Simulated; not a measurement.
# Ag6W4Rb2, PBEsol: a self-consistent calculation at fixed positions

Program: an electronic-structure code (development build), plane waves with its own PAW datasets. The cell is a known structure type with other elements put in, at an estimated volume. It was generated, and needn't be a real material.

## Input

Lengths are in Å, energies in eV and positions fractional. Keys for the starting density, mixing and convergence are left out.

```yaml
crystal:
  lattice:
    - [0.0, 4.32521363, 0.0]
    - [8.21856122, -2.16260631, 0.0]
    - [3.36025167, 0.0, -7.90091125]
  atoms:
    - { symbol: Ag, position: [0.6925, 0.385, 0.542] }
    - { symbol: Ag, position: [0.3075, 0.615, 0.458] }
    - { symbol: W, position: [0.5204, 0.0408, 0.7735] }
    - { symbol: W, position: [0.4796, 0.9592, 0.2265] }
    - { symbol: W, position: [0.2018, 0.4036, 0.2991] }
    - { symbol: W, position: [0.7982, 0.5964, 0.7009] }
    - { symbol: Ag, position: [0.0622, 0.1244, 0.5922] }
    - { symbol: Ag, position: [0.9378, 0.8756, 0.4078] }
    - { symbol: Rb, position: [0.1347, 0.2694, 0.9535] }
    - { symbol: Rb, position: [0.8653, 0.7306, 0.0465] }
    - { symbol: Ag, position: [0.5878, 0.1756, 0.3745] }
    - { symbol: Ag, position: [0.4122, 0.8244, 0.6255] }
kpoints:
  mp_grid: { grid: [4, 3, 3], shift: [0.0, 0.5, 0.5] }
magnetization:
  spin_polarized: false
scf:
  occupations: { method: gaussian, width: 0.029 }
  lower_state_search: "off"
hamiltonian:
  pseudopotentials: { kind: paw }
  xc: pbesol
basis:
  ecutwfc: 420
```

## Result

- Free energy: -92570.9603 eV per cell, -7714.2467 eV per atom (its zero depends on the PAW datasets)
- Energy extrapolated to zero smearing: -92570.9557 eV per cell
- Valence electrons: 188
- k-points at the start of the run: 19
- Spin: not polarised

Electrons near each atom are the smooth valence density's integral over a sphere (radii in Å: Ag 1.40, W 1.40, Rb 1.40). The spheres may overlap, only waves up to 11 Å⁻¹ are summed, and the values aren't ionic charges.

| Atom | Electrons |
|---|---|
| Ag 1 | 18.30 |
| Ag 2 | 18.30 |
| W 3 | 12.17 |
| W 4 | 12.17 |
| W 5 | 12.13 |
| W 6 | 12.13 |
| Ag 7 | 18.34 |
| Ag 8 | 18.34 |
| Rb 9 | 7.50 |
| Rb 10 | 7.50 |
| Ag 11 | 18.33 |
| Ag 12 | 18.33 |

Long-wave Fourier components of the smooth valence density, as its integral over the cell times exp(-iG·r), in electrons:

| h k l | d, Å | Re | Im |
|---|---|---|---|
| 0 0 1 | 7.901 | -78.2 | 0.00 |
| 0 1 0 | 7.563 | 16.3 | 0.00 |
| 0 1 1 | 7.001 | -4.07 | 0.00 |
| 0 1 -1 | 4.632 | 5.75 | 0.00 |
| 0 1 2 | 4.250 | -5.79 | 0.00 |
| 1 0 0 | 4.159 | -14.3 | 0.00 |
| 1 -1 0 | 4.159 | -14.3 | 0.00 |
| 0 2 1 | 4.091 | 15.7 | 0.00 |
| 0 0 2 | 3.950 | 13.2 | 0.00 |
| 1 0 1 | 3.855 | 0.56 | 0.00 |
| 1 -1 -1 | 3.855 | 0.56 | 0.00 |
| 0 2 0 | 3.781 | -1.65 | 0.00 |
| 1 0 -1 | 3.527 | 13.0 | 0.00 |
| 1 -1 1 | 3.527 | 13.0 | 0.00 |

This state isn't known to be the ground state.
